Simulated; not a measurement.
# Zr2Cs4Cl11, r2SCAN: a self-consistent calculation at fixed positions

Program: an electronic-structure code (development build), plane waves with its own PAW datasets. The cell is a crystal's, with a point defect. It was generated, and needn't be a real material.

## Input

Lengths are in Å, energies in eV and positions fractional. Keys for the starting density, mixing and convergence are left out.

```yaml
crystal:
  lattice:
    - [-5.092019, 10.252049, 5.260829]
    - [4.997082, 0.058149, 5.049593]
    - [5.109138, 5.161537, -0.053906]
  atoms:
    - { symbol: Zr, position: [0.990497, 0.994872, 0.007838] }
    - { symbol: Zr, position: [0.494548, 0.493309, 0.012856] }
    - { symbol: Cs, position: [0.129677, 0.390541, 0.229713] }
    - { symbol: Cs, position: [0.64872, 0.894342, 0.23508] }
    - { symbol: Cs, position: [0.371874, 0.135366, 0.725966] }
    - { symbol: Cs, position: [0.869405, 0.638248, 0.736499] }
    - { symbol: Cl, position: [0.387855, 0.633397, 0.214707] }
    - { symbol: Cl, position: [0.867279, 0.109279, 0.26509] }
    - { symbol: Cl, position: [0.126437, 0.877637, 0.233671] }
    - { symbol: Cl, position: [0.62926, 0.391916, 0.240312] }
    - { symbol: Cl, position: [0.131463, 0.886808, 0.752528] }
    - { symbol: Cl, position: [0.6301, 0.419909, 0.757318] }
    - { symbol: Cl, position: [0.375521, 0.619996, 0.751078] }
    - { symbol: Cl, position: [0.890358, 0.122026, 0.731885] }
    - { symbol: Cl, position: [0.120632, 0.344492, 0.748591] }
    - { symbol: Cl, position: [0.377959, 0.151371, 0.249876] }
    - { symbol: Cl, position: [0.889971, 0.647015, 0.246932] }
kpoints:
  mp_grid: { grid: [2, 3, 3], shift: [0.0, 0.5, 0.5] }
magnetization:
  spin_polarized: false
scf:
  occupations: { method: fermi_dirac, width: 0.0133 }
  lower_state_search: "off"
hamiltonian:
  pseudopotentials: { kind: paw }
  xc: r2scan
basis:
  ecutwfc: 500
```

## Result

- Free energy: -43088.8017 eV per cell, -2534.6354 eV per atom (its zero depends on the PAW datasets)
- Energy extrapolated to zero smearing: -43088.7947 eV per cell
- Valence electrons: 137
- k-points at the start of the run: 10
- Spin: not polarised

Electrons near each atom are the smooth valence density's integral over a sphere (radii in Å: Zr 1.40, Cs 1.40, Cl 1.28). The spheres may overlap, only waves up to 11 Å⁻¹ are summed, and the values aren't ionic charges.

| Atom | Electrons |
|---|---|
| Zr 1 | 10.01 |
| Zr 2 | 10.18 |
| Cs 3 | 6.69 |
| Cs 4 | 6.69 |
| Cs 5 | 6.69 |
| Cs 6 | 6.69 |
| Cl 7 | 6.33 |
| Cl 8 | 6.27 |
| Cl 9 | 6.25 |
| Cl 10 | 6.25 |
| Cl 11 | 6.25 |
| Cl 12 | 6.30 |
| Cl 13 | 6.24 |
| Cl 14 | 6.28 |
| Cl 15 | 6.27 |
| Cl 16 | 6.29 |
| Cl 17 | 6.34 |

Long-wave Fourier components of the smooth valence density, as its integral over the cell times exp(-iG·r), in electrons:

| h k l | d, Å | Re | Im |
|---|---|---|---|
| 1 0 0 | 11.916 | 5.84 | -3.95 |
| 1 0 1 | 6.202 | 4.25 | 3.28 |
| 0 1 1 | 6.107 | 2.17 | -2.01 |
| 0 1 0 | 6.101 | -3.90 | -3.29 |
| 0 0 1 | 5.969 | 20.4 | -7.07 |
| 2 0 0 | 5.958 | 17.8 | 7.66 |
| 1 1 1 | 5.885 | 28.0 | 5.85 |
| 1 -1 0 | 5.796 | 25.5 | -5.70 |
| 2 0 1 | 5.129 | 10.9 | -2.33 |
| 1 1 0 | 5.127 | 22.6 | 2.08 |
| 1 -1 -1 | 5.075 | 11.2 | -0.07 |
| 1 0 -1 | 4.755 | -6.25 | -5.30 |
| 2 1 1 | 4.712 | -2.69 | -1.69 |
| 2 -1 0 | 4.624 | 2.10 | 5.33 |

This state isn't known to be the ground state.
